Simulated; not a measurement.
# Li2O3Pd, a composed functional: a self-consistent calculation at fixed positions

Program: an electronic-structure code (development build), plane waves with its own PAW datasets. The cell is a known structure type with other elements put in, at an estimated volume. It was generated, and needn't be a real material.

## Input

Lengths are in Å, energies in eV and positions fractional. Keys for the starting density, mixing and convergence are left out.

```yaml
crystal:
  lattice:
    - [0.0, 4.093985, 0.0]
    - [4.400919, -2.046992, 0.0]
    - [0.0, 0.0, -3.21267]
  atoms:
    - { symbol: Li, position: [0.6595, 0.319, 0.5] }
    - { symbol: Li, position: [0.3405, 0.681, 0.5] }
    - { symbol: O, position: [0.5, 0.0, 0.0] }
    - { symbol: O, position: [0.8569, 0.7138, 0.5] }
    - { symbol: O, position: [0.1431, 0.2862, 0.5] }
    - { symbol: Pd, position: [0.0, 0.0, 0.0], spin: 1.0 }
kpoints:
  mp_grid: { grid: [3, 2, 3], shift: [0, 0, 0] }
magnetization:
  spin_polarized: true
scf:
  occupations: { method: fermi_dirac }
hamiltonian:
  pseudopotentials: { kind: paw }
  xc: { exchange: pbe, correlation: pbe, exx: { coeff: 0.349 } }
basis:
  ecutwfc: 420
```

## Result

The hybrid ran on the mesh above. Its free energy and density were then corrected to a 5×4×6 mesh, by adding the change that a PBE run showed between the two meshes.

- Free energy: -9085.7763 eV per cell, -1514.2960 eV per atom (its zero depends on the PAW datasets)
- Valence electrons: 42
- k-points at the start of the run: 8
- Spin: collinear, with every site's spin moment under 0.01 μB

Electrons near each atom are the smooth valence density's integral over a sphere (radii in Å: Li 1.40, O 0.95, Pd 1.40). The spheres may overlap, only waves up to 11 Å⁻¹ are summed, and the values aren't ionic charges.

| Atom | Electrons |
|---|---|
| Li 1 | 4.01 |
| Li 2 | 4.01 |
| O 3 | 5.71 |
| O 4 | 5.70 |
| O 5 | 5.70 |
| Pd 6 | 17.54 |

Long-wave Fourier components of the smooth valence density, as its integral over the cell times exp(-iG·r), in electrons:

| h k l | d, Å | Re | Im |
|---|---|---|---|
| 0 1 0 | 4.401 | 15.2 | 0.00 |
| 1 0 0 | 3.712 | 11.9 | 0.00 |
| 1 -1 0 | 3.712 | 11.9 | 0.00 |
| 0 0 1 | 3.213 | 3.18 | 0.00 |
| 0 1 1 | 2.595 | 17.4 | 0.00 |
| 0 1 -1 | 2.595 | 17.4 | 0.00 |
| 1 0 1 | 2.429 | 2.70 | 0.00 |
| 1 0 -1 | 2.429 | 2.70 | 0.00 |
| 1 -1 1 | 2.429 | 2.70 | 0.00 |
| 1 -1 -1 | 2.429 | 2.70 | 0.00 |
| 1 1 0 | 2.385 | 2.00 | 0.00 |
| 1 -2 0 | 2.385 | 2.00 | 0.00 |
| 0 2 0 | 2.200 | 3.42 | 0.00 |
| 2 -1 0 | 2.047 | 20.0 | 0.00 |

This state isn't known to be the ground state.
